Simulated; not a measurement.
# YbBi2Mn2, PBE +U: a self-consistent calculation at fixed positions

Program: an electronic-structure code (development build), plane waves with its own PAW datasets. The cell is a known structure type with other elements put in, at an estimated volume. It was generated, and needn't be a real material.

## Input

Lengths are in Å, energies in eV and positions fractional. Keys for the starting density, mixing and convergence are left out.

```yaml
crystal:
  lattice:
    - [2.30878484, 3.99892931, 0.0]
    - [-2.30878484, 3.99892931, 0.0]
    - [0.0, 0.0, 7.47020649]
  atoms:
    - { symbol: Yb, position: [0.0, 0.0, 0.0] }
    - { symbol: Bi, position: [0.6667, 0.6666, 0.24119] }
    - { symbol: Bi, position: [0.3333, 0.3334, 0.75881] }
    - { symbol: Mn, position: [0.6667, 0.6666, 0.6308] }
    - { symbol: Mn, position: [0.3333, 0.3334, 0.3692] }
kpoints:
  mp_grid: { grid: [5, 5, 3], shift: [0.0, 0.0, 0.5] }
magnetization:
  spin_polarized: true
scf:
  occupations: { method: fermi_dirac }
hamiltonian:
  pseudopotentials: { kind: paw }
  xc: pbe
  hubbard:
    projectors: all-electron-ortho-atomic
    sites:
      - { species: Mn, l: d, u_eff: 1.35 }
      - { species: Yb, l: f, u_eff: 4.88 }
basis:
  ecutwfc: 420
```

## Result

- Free energy: -46384.7665 eV per cell, -9276.9533 eV per atom (its zero depends on the PAW datasets)
- Energy extrapolated to zero smearing: -46384.7550 eV per cell
- Valence electrons: 84
- k-points at the start of the run: 38 (the crystal's symmetry wasn't imposed)
- Spin: collinear
- Total spin moment of the cell: about 0.0 μB

Electrons near each atom are the smooth valence density's integral over a sphere (radii in Å: Yb 1.40, Bi 1.40, Mn 1.40). The spheres may overlap, only waves up to 11 Å⁻¹ are summed, and the values aren't ionic charges. The spin moments are the program's own, from other spheres that don't overlap.

| Atom | Electrons | Spin moment, μB |
|---|---|---|
| Yb 1 | 22.09 | 0.00 |
| Bi 2 | 13.08 | 0.00 |
| Bi 3 | 13.08 | 0.00 |
| Mn 4 | 13.91 | -4.29 |
| Mn 5 | 13.91 | 4.29 |

Long-wave Fourier components of the smooth valence density, as the integral over the cell of the density times exp(-iG·r), in electrons:

| h k l | d, Å | Re | Im |
|---|---|---|---|
| 0 0 1 | 7.470 | 4.70 | 0.00 |
| 0 1 0 | 3.999 | -3.20 | 0.00 |
| 1 0 0 | 3.999 | -3.18 | 0.00 |
| 1 1 0 | 3.999 | -3.18 | 0.00 |
| 0 0 2 | 3.735 | -2.59 | 0.00 |
| 0 1 1 | 3.526 | 26.9 | 0.00 |
| 0 1 -1 | 3.526 | 23.3 | 0.00 |
| 1 0 1 | 3.526 | 26.9 | 0.00 |
| 1 0 -1 | 3.526 | 23.3 | 0.00 |
| 1 1 1 | 3.526 | 23.3 | 0.00 |
| 1 1 -1 | 3.526 | 26.9 | 0.00 |
| 0 1 2 | 2.730 | 41.4 | 0.00 |
| 0 1 -2 | 2.730 | 5.25 | 0.00 |
| 1 0 2 | 2.730 | 41.4 | 0.00 |

This state isn't known to be the ground state.
